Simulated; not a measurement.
# Tb4Ir4Si4, a composed functional: a self-consistent calculation at fixed positions

Program: an electronic-structure code (development build), plane waves with its own PAW datasets. The cell is a slab in vacuum. It was generated, and needn't be a real material.

## Input

Lengths are in Å, energies in eV and positions fractional. Keys for the starting density, mixing and convergence are left out.

```yaml
crystal:
  lattice:
    - [8.133497, 0.0, 0.0]
    - [2.213843, 7.945899, 0.0]
    - [0.0, 0.0, 12.290691]
  atoms:
    - { symbol: Tb, position: [0.842135, 0.572714, 0.18506] }
    - { symbol: Tb, position: [0.453319, 0.16385, 0.042542] }
    - { symbol: Tb, position: [0.438474, 0.757001, 0.082389] }
    - { symbol: Tb, position: [0.810232, 0.17764, 0.207918] }
    - { symbol: Ir, position: [0.108013, 0.031648, 0.056401] }
    - { symbol: Ir, position: [0.253549, 0.502234, 0.10646] }
    - { symbol: Ir, position: [0.638537, 0.418821, 0.018513] }
    - { symbol: Ir, position: [0.793096, 0.883073, 0.064778] }
    - { symbol: Si, position: [0.1267, 0.22873, 0.156884] }
    - { symbol: Si, position: [0.102748, 0.733316, 0.145289] }
    - { symbol: Si, position: [0.569691, 0.008704, 0.248432] }
    - { symbol: Si, position: [0.525633, 0.521195, 0.238655] }
kpoints:
  mp_grid: { grid: [3, 3, 1], shift: [0.0, 0.5, 0.0] }
magnetization:
  spin_polarized: false
scf:
  occupations: { method: methfessel_paxton, width: 0.2385 }
  lower_state_search: "off"
hamiltonian:
  pseudopotentials: { kind: paw }
  xc:
    exchange: { pbe: { weight: 1.0, kappa: 1.217, mu: 0.1421 } }
    correlation: { pbe: { weight: 1.0, beta: 0.0465 } }
basis:
  ecutwfc: 420
```

## Result

- Free energy: -89260.7511 eV per cell, -7438.3959 eV per atom (its zero depends on the PAW datasets)
- Energy extrapolated to zero smearing: -89260.4587 eV per cell
- Valence electrons: 160
- k-points at the start of the run: 5
- Spin: not polarised

Electrons near each atom are the smooth valence density's integral over a sphere (radii in Å: Tb 1.40, Ir 1.40, Si 1.40). The spheres may overlap, only waves up to 11 Å⁻¹ are summed, and the values aren't ionic charges.

| Atom | Electrons |
|---|---|
| Tb 1 | 16.92 |
| Tb 2 | 16.91 |
| Tb 3 | 16.95 |
| Tb 4 | 16.93 |
| Ir 5 | 16.02 |
| Ir 6 | 16.08 |
| Ir 7 | 15.70 |
| Ir 8 | 15.71 |
| Si 9 | 3.75 |
| Si 10 | 3.96 |
| Si 11 | 2.94 |
| Si 12 | 3.02 |

Long-wave Fourier components of the smooth valence density, as the integral over the cell of the density times exp(-iG·r), in electrons:

| h k l | d, Å | Re | Im |
|---|---|---|---|
| 0 0 1 | 12.291 | 110 | -86.1 |
| 0 1 0 | 7.946 | -0.54 | -5.18 |
| 1 0 0 | 7.835 | -12.1 | 18.1 |
| 0 1 1 | 6.673 | 2.94 | 4.38 |
| 0 1 -1 | 6.673 | 4.82 | -5.94 |
| 1 0 1 | 6.607 | 0.19 | -2.97 |
| 1 0 -1 | 6.607 | -32.4 | 5.78 |
| 1 1 0 | 6.522 | 13.0 | 0.75 |
| 0 0 2 | 6.145 | 28.6 | -87.8 |
| 1 1 1 | 5.761 | 8.11 | -2.49 |
| 1 1 -1 | 5.761 | 9.47 | 6.97 |
| 1 -1 0 | 4.954 | 4.94 | -2.73 |
| 0 1 2 | 4.861 | 20.9 | 3.75 |
| 0 1 -2 | 4.861 | 4.81 | -0.46 |

This state isn't known to be the ground state. Spin polarisation was switched off, and a magnetic state may lie much lower.
